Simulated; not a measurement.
# TmCl2, PBE: a self-consistent calculation at fixed positions

Program: an electronic-structure code (development build), plane waves with its own PAW datasets. The system is an isolated atom, molecule or cluster in a periodic box.

## Input

Lengths are in Å, energies in eV and positions fractional. Keys for the starting density, mixing and convergence are left out.

```yaml
crystal:
  lattice:
    - [11.472165, 0.0, 0.0]
    - [0.0, 16.534517, 0.0]
    - [0.0, 0.0, 11.463804]
  atoms:
    - { symbol: Tm, position: [0.4976162, 0.500450317, 0.503161555] }
    - { symbol: Cl, position: [0.472538743, 0.672137836, 0.527116608] }
    - { symbol: Cl, position: [0.527461257, 0.327862164, 0.472883392] }
kpoints:
  mp_grid: { grid: [1, 1, 1], shift: [0.0, 0.0, 0.0] }
magnetization:
  spin_polarized: false
scf:
  occupations: { method: fermi_dirac }
  lower_state_search: "off"
hamiltonian:
  pseudopotentials: { kind: paw }
  xc: pbe
basis:
  ecutwfc: 420
```

## Result

- Free energy: -15073.4227 eV per cell, -5024.4742 eV per atom (its zero depends on the PAW datasets)
- Energy extrapolated to zero smearing: -15073.2416 eV per cell
- Valence electrons: 37
- k-points at the start of the run: 1
- Spin: not polarised

Electrons near each atom are the smooth valence density's integral over a sphere (radii in Å: Tm 1.40, Cl 1.28). The spheres may overlap, only waves up to 11 Å⁻¹ are summed, and the values aren't ionic charges.

| Atom | Electrons |
|---|---|
| Tm 1 | 20.72 |
| Cl 2 | 6.13 |
| Cl 3 | 6.13 |

Long-wave Fourier components of the smooth valence density, as its integral over the cell times exp(-iG·r), in electrons:

| h k l | d, Å | Re | Im |
|---|---|---|---|
| 0 1 0 | 16.535 | -28.6 | 0.06 |
| 1 0 0 | 11.472 | -35.4 | -0.32 |
| 0 0 1 | 11.464 | -35.4 | 0.42 |
| 1 1 0 | 9.426 | 29.7 | 0.26 |
| 1 -1 0 | 9.426 | 25.5 | 0.37 |
| 0 1 1 | 9.421 | 25.5 | -0.47 |
| 0 1 -1 | 9.421 | 29.7 | 0.36 |
| 0 2 0 | 8.267 | 13.2 | -0.12 |
| 1 0 1 | 8.109 | 34.4 | -0.10 |
| 1 0 -1 | 8.109 | 33.6 | 0.72 |
| 1 1 1 | 7.281 | -26.9 | 0.16 |
| 1 1 -1 | 7.281 | -30.4 | -0.66 |
| 1 -1 1 | 7.281 | -26.8 | 0.04 |
| 1 -1 -1 | 7.281 | -22.6 | -0.77 |

This state isn't known to be the ground state.
